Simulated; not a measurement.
# Mn2Sn2O6, a composed functional: a self-consistent calculation at fixed positions

Program: an electronic-structure code (development build), plane waves with its own PAW datasets. The cell matches entry 1004021 of the Crystallography Open Database, at 0.998 times its volume per atom.

## Input

Lengths are in Å, energies in eV and positions fractional. Keys for the starting density, mixing and convergence are left out.

```yaml
crystal:
  lattice:
    - [0.0, -3.027034, 4.416244]
    - [2.499134, -1.707994, -4.416244]
    - [3.236079, 1.707994, 4.416244]
  atoms:
    - { symbol: Mn, position: [0.6383, 0.3617, 0.0851] }
    - { symbol: Mn, position: [0.3617, 0.6383, 0.9149] }
    - { symbol: Sn, position: [0.8488, 0.1512, 0.4536] }
    - { symbol: Sn, position: [0.1512, 0.8488, 0.5464] }
    - { symbol: O, position: [0.04, 0.557, 0.744] }
    - { symbol: O, position: [0.443, 0.227, 0.744] }
    - { symbol: O, position: [0.773, 0.96, 0.744] }
    - { symbol: O, position: [0.96, 0.443, 0.256] }
    - { symbol: O, position: [0.557, 0.773, 0.256] }
    - { symbol: O, position: [0.227, 0.04, 0.256] }
kpoints:
  mp_grid: { grid: [4, 4, 4], shift: [0.0, 0.0, 0.0] }
magnetization:
  spin_polarized: false
scf:
  occupations: { method: methfessel_paxton, width: 0.0342 }
  lower_state_search: "off"
hamiltonian:
  pseudopotentials: { kind: paw }
  xc: { exchange: r2scan, correlation: pbe }
basis:
  ecutwfc: 500
```

## Result

- Free energy: -23291.9774 eV per cell, -2329.1977 eV per atom (its zero depends on the PAW datasets)
- Energy extrapolated to zero smearing: -23291.9773 eV per cell
- Valence electrons: 94
- k-points at the start of the run: 14
- Spin: not polarised

Electrons near each atom are the smooth valence density's integral over a sphere (radii in Å: Mn 1.40, Sn 1.40, O 0.95). The spheres may overlap, only waves up to 11 Å⁻¹ are summed, and the values aren't ionic charges.

| Atom | Electrons |
|---|---|
| Mn 1 | 14.17 |
| Mn 2 | 14.17 |
| Sn 3 | 12.64 |
| Sn 4 | 12.64 |
| O 5 | 5.75 |
| O 6 | 5.75 |
| O 7 | 5.75 |
| O 8 | 5.75 |
| O 9 | 5.75 |
| O 10 | 5.75 |

Long-wave Fourier components of the smooth valence density, as its integral over the cell times exp(-iG·r), in electrons:

| h k l | d, Å | Re | Im |
|---|---|---|---|
| 0 0 1 | 4.831 | -0.05 | 0.00 |
| 0 1 0 | 4.416 | -2.05 | 0.00 |
| 1 0 0 | 4.416 | -2.05 | 0.00 |
| 1 -1 1 | 4.416 | -2.05 | 0.00 |
| 1 0 1 | 3.906 | -14.2 | 0.00 |
| 1 -1 0 | 3.906 | -14.2 | 0.00 |
| 0 1 -1 | 3.906 | -14.2 | 0.00 |
| 0 1 1 | 2.855 | -27.8 | 0.00 |
| 1 0 -1 | 2.855 | -27.8 | 0.00 |
| 1 -1 2 | 2.855 | -27.8 | 0.00 |
| 1 1 0 | 2.677 | 22.1 | 0.00 |
| 2 -1 1 | 2.677 | 22.1 | 0.00 |
| 1 -2 1 | 2.677 | 22.1 | 0.00 |
| 1 0 2 | 2.458 | 5.95 | 0.00 |

This state isn't known to be the ground state.
